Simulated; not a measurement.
# Pb2HgF4, PBE: a self-consistent calculation at fixed positions

Program: an electronic-structure code (development build), plane waves with its own PAW datasets. The cell is a known structure type with other elements put in, at an estimated volume. It was generated, and needn't be a real material.

## Input

Lengths are in Å, energies in eV and positions fractional. Keys for the starting density, mixing and convergence are left out.

```yaml
crystal:
  lattice:
    - [0.0, 5.221109, 0.0]
    - [5.221109, 0.0, 0.0]
    - [2.610555, 2.610555, -5.220265]
  atoms:
    - { symbol: Pb, position: [0.75, 0.25, 0.5] }
    - { symbol: Hg, position: [0.0, 0.0, 0.0] }
    - { symbol: F, position: [0.365, 0.405, 0.73] }
    - { symbol: F, position: [0.595, 0.095, 0.27] }
    - { symbol: F, position: [0.905, 0.865, 0.73] }
    - { symbol: F, position: [0.135, 0.635, 0.27] }
    - { symbol: Pb, position: [0.5, 0.5, 0.0] }
kpoints:
  mp_grid: { grid: [4, 4, 4], shift: [0.0, 0.0, 0.5] }
magnetization:
  spin_polarized: false
scf:
  occupations: { method: fermi_dirac }
  lower_state_search: "off"
hamiltonian:
  pseudopotentials: { kind: paw }
  xc: pbe
basis:
  ecutwfc: 420
```

## Result

- Free energy: -40858.6369 eV per cell, -5836.9481 eV per atom (its zero depends on the PAW datasets)
- Energy extrapolated to zero smearing: -40858.6329 eV per cell
- Valence electrons: 76
- k-points at the start of the run: 12
- Spin: not polarised

Electrons near each atom are the smooth valence density's integral over a sphere (radii in Å: Pb 1.40, Hg 1.40, F 0.96). The spheres may overlap, only waves up to 11 Å⁻¹ are summed, and the values aren't ionic charges.

| Atom | Electrons |
|---|---|
| Pb 1 | 11.89 |
| Hg 2 | 18.59 |
| F 3 | 6.69 |
| F 4 | 6.69 |
| F 5 | 6.69 |
| F 6 | 6.69 |
| Pb 7 | 11.89 |

Long-wave Fourier components of the smooth valence density, as its integral over the cell times exp(-iG·r), in electrons:

| h k l | d, Å | Re | Im |
|---|---|---|---|
| 0 0 1 | 5.220 | 13.6 | 0.00 |
| 0 1 0 | 4.670 | 5.98 | -7.79 |
| 0 1 1 | 4.670 | 5.98 | 7.79 |
| 1 0 0 | 4.670 | 5.98 | 7.79 |
| 1 0 1 | 4.670 | 5.98 | -7.79 |
| 1 1 1 | 3.692 | 14.0 | 0.00 |
| 1 -1 0 | 3.692 | 14.0 | 0.00 |
| 1 1 0 | 3.014 | 27.7 | 21.5 |
| 1 1 2 | 3.014 | 27.7 | -21.5 |
| 1 -1 1 | 3.014 | 27.7 | 21.5 |
| 1 -1 -1 | 3.014 | 27.7 | -21.5 |
| 0 1 2 | 2.896 | 4.96 | -8.66 |
| 0 1 -1 | 2.896 | 4.96 | 8.66 |
| 1 0 2 | 2.896 | 4.96 | 8.66 |

This state isn't known to be the ground state.
